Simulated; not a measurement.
# Bi2YIO4, a composed functional: a self-consistent calculation at fixed positions

Program: an electronic-structure code (development build), plane waves with its own PAW datasets. The cell is strained, with displaced atoms. It was generated, and needn't be a real material.

## Input

Lengths are in Å, energies in eV and positions fractional. Keys for the starting density, mixing and convergence are left out.

```yaml
crystal:
  lattice:
    - [3.846035, 0.003229, -0.001026]
    - [0.003229, 3.836005, 0.005487]
    - [-0.002514, 0.013448, 9.420772]
  atoms:
    - { symbol: Bi, position: [0.504928, 0.476285, 0.741475] }
    - { symbol: Bi, position: [0.480551, 0.490906, 0.252347] }
    - { symbol: "Y", position: [0.002373, 0.005173, 0.007646] }
    - { symbol: I, position: [0.981238, 0.033588, 0.495341] }
    - { symbol: O, position: [0.498362, 0.98538, 0.850281] }
    - { symbol: O, position: [0.025774, 0.521143, 0.855899] }
    - { symbol: O, position: [0.547182, 0.004081, 0.145116] }
    - { symbol: O, position: [0.026057, 0.518429, 0.140937] }
kpoints:
  mp_grid: { grid: [3, 3, 1], shift: [0, 0, 0] }
magnetization:
  spin_polarized: false
scf:
  occupations: { method: fermi_dirac }
hamiltonian:
  pseudopotentials: { kind: paw }
  xc:
    exchange: pbe
    correlation: pbe
    exx: { coeff: 0.361, omega: 0.152 }
basis:
  ecutwfc: 420
```

## Result

The hybrid ran on the mesh above. Its free energy and density were then corrected to a 5×5×2 mesh, by adding the change that a PBE run showed between the two meshes.

- Free energy: -38449.3079 eV per cell, -4806.1635 eV per atom (its zero depends on the PAW datasets)
- Valence electrons: 82
- k-points at the start of the run: 5
- Spin: not polarised

Electrons near each atom are the smooth valence density's integral over a sphere (radii in Å: Bi 1.40, Y 1.40, I 1.40, O 0.95). The spheres may overlap, only waves up to 11 Å⁻¹ are summed, and the values aren't ionic charges.

| Atom | Electrons |
|---|---|
| Bi 1 | 12.79 |
| Bi 2 | 12.85 |
| Y 3 | 8.95 |
| I 4 | 15.17 |
| O 5 | 5.78 |
| O 6 | 5.77 |
| O 7 | 5.82 |
| O 8 | 5.84 |

Long-wave Fourier components of the smooth valence density, as the integral over the cell of the density times exp(-iG·r), in electrons:

| h k l | d, Å | Re | Im |
|---|---|---|---|
| 0 0 1 | 9.421 | 7.35 | -0.75 |
| 0 0 2 | 4.710 | -6.22 | -0.87 |
| 1 0 0 | 3.846 | -0.42 | 0.26 |
| 0 1 0 | 3.836 | -0.60 | -3.12 |
| 1 0 -1 | 3.561 | -4.04 | -0.76 |
| 1 0 1 | 3.560 | -4.31 | -2.53 |
| 0 1 1 | 3.556 | -4.31 | 2.76 |
| 0 1 -1 | 3.549 | -4.71 | 3.79 |
| 0 0 3 | 3.140 | -20.5 | -2.25 |
| 1 0 -2 | 2.980 | 29.9 | 1.19 |
| 0 1 2 | 2.979 | 29.3 | -0.41 |
| 1 0 2 | 2.978 | 32.5 | 2.29 |
| 0 1 -2 | 2.970 | 30.4 | -1.70 |
| 1 1 0 | 2.718 | 11.2 | 4.34 |

This state isn't known to be the ground state.
